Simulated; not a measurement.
# Ti8O4S4, PBE: a self-consistent calculation at fixed positions

Program: an electronic-structure code (development build), plane waves with its own PAW datasets. The cell is disordered. It was generated, and needn't be a real material.

## Input

Lengths are in Å, energies in eV and positions fractional. Keys for the starting density, mixing and convergence are left out.

```yaml
crystal:
  lattice:
    - [6.956517, 0.207742, 0.587741]
    - [-0.834989, 6.486307, 1.007629]
    - [0.49363, -0.49196, 6.85944]
  atoms:
    - { symbol: Ti, position: [0.102184, 0.925959, 0.139368] }
    - { symbol: Ti, position: [0.015172, 0.437804, 0.134358] }
    - { symbol: Ti, position: [0.295684, 0.963564, 0.698012] }
    - { symbol: Ti, position: [0.349217, 0.265742, 0.321247] }
    - { symbol: O, position: [0.434151, 0.076424, 0.990115] }
    - { symbol: O, position: [0.061633, 0.30717, 0.708663] }
    - { symbol: O, position: [0.240167, 0.266892, 0.891615] }
    - { symbol: O, position: [0.419751, 0.617665, 0.753315] }
    - { symbol: S, position: [0.864153, 0.078327, 0.890294] }
    - { symbol: S, position: [0.660202, 0.847763, 0.726447] }
    - { symbol: S, position: [0.977308, 0.83705, 0.533011] }
    - { symbol: S, position: [0.922407, 0.727759, 0.872] }
    - { symbol: Ti, position: [0.702586, 0.529365, 0.484282] }
    - { symbol: Ti, position: [0.64255, 0.402875, 0.934798] }
    - { symbol: Ti, position: [0.734878, 0.083965, 0.372398] }
    - { symbol: Ti, position: [0.500434, 0.757871, 0.173705] }
kpoints:
  mp_grid: { grid: [3, 3, 3], shift: [0.0, 0.5, 0.0] }
magnetization:
  spin_polarized: false
scf:
  occupations: { method: fermi_dirac }
  lower_state_search: "off"
hamiltonian:
  pseudopotentials: { kind: paw }
  xc: pbe
basis:
  ecutwfc: 420
```

## Result

- Free energy: -25861.1083 eV per cell, -1616.3193 eV per atom (its zero depends on the PAW datasets)
- Energy extrapolated to zero smearing: -25860.7130 eV per cell
- Valence electrons: 144
- k-points at the start of the run: 14
- Spin: not polarised

Electrons near each atom are the smooth valence density's integral over a sphere (radii in Å: Ti 1.40, O 0.95, S 1.32). The spheres may overlap, only waves up to 11 Å⁻¹ are summed, and the values aren't ionic charges.

| Atom | Electrons |
|---|---|
| Ti 1 | 10.54 |
| Ti 2 | 10.44 |
| Ti 3 | 10.38 |
| Ti 4 | 10.43 |
| O 5 | 5.44 |
| O 6 | 5.30 |
| O 7 | 5.32 |
| O 8 | 5.38 |
| S 9 | 5.22 |
| S 10 | 5.35 |
| S 11 | 5.34 |
| S 12 | 5.41 |
| Ti 13 | 10.47 |
| Ti 14 | 10.44 |
| Ti 15 | 10.50 |
| Ti 16 | 10.40 |

Long-wave Fourier components of the smooth valence density, as its integral over the cell times exp(-iG·r), in electrons:

| h k l | d, Å | Re | Im |
|---|---|---|---|
| 1 0 0 | 6.870 | -5.92 | 1.30 |
| 0 0 1 | 6.788 | 12.9 | -1.58 |
| 0 1 0 | 6.569 | 6.86 | -5.03 |
| 1 0 1 | 5.268 | 5.38 | -10.3 |
| 1 -1 0 | 4.994 | 9.07 | -10.0 |
| 0 1 1 | 4.939 | -5.80 | -3.06 |
| 1 1 0 | 4.535 | -3.79 | -15.7 |
| 0 1 -1 | 4.529 | 2.13 | -3.12 |
| 1 0 -1 | 4.483 | 0.28 | -9.32 |
| 1 -1 1 | 4.123 | -1.82 | 2.74 |
| 1 1 1 | 4.097 | 8.31 | -3.11 |
| 1 -1 -1 | 3.929 | -7.88 | -4.65 |
| 1 1 -1 | 3.512 | -9.43 | -5.21 |
| 2 0 0 | 3.435 | 0.34 | -3.75 |

This state isn't known to be the ground state.
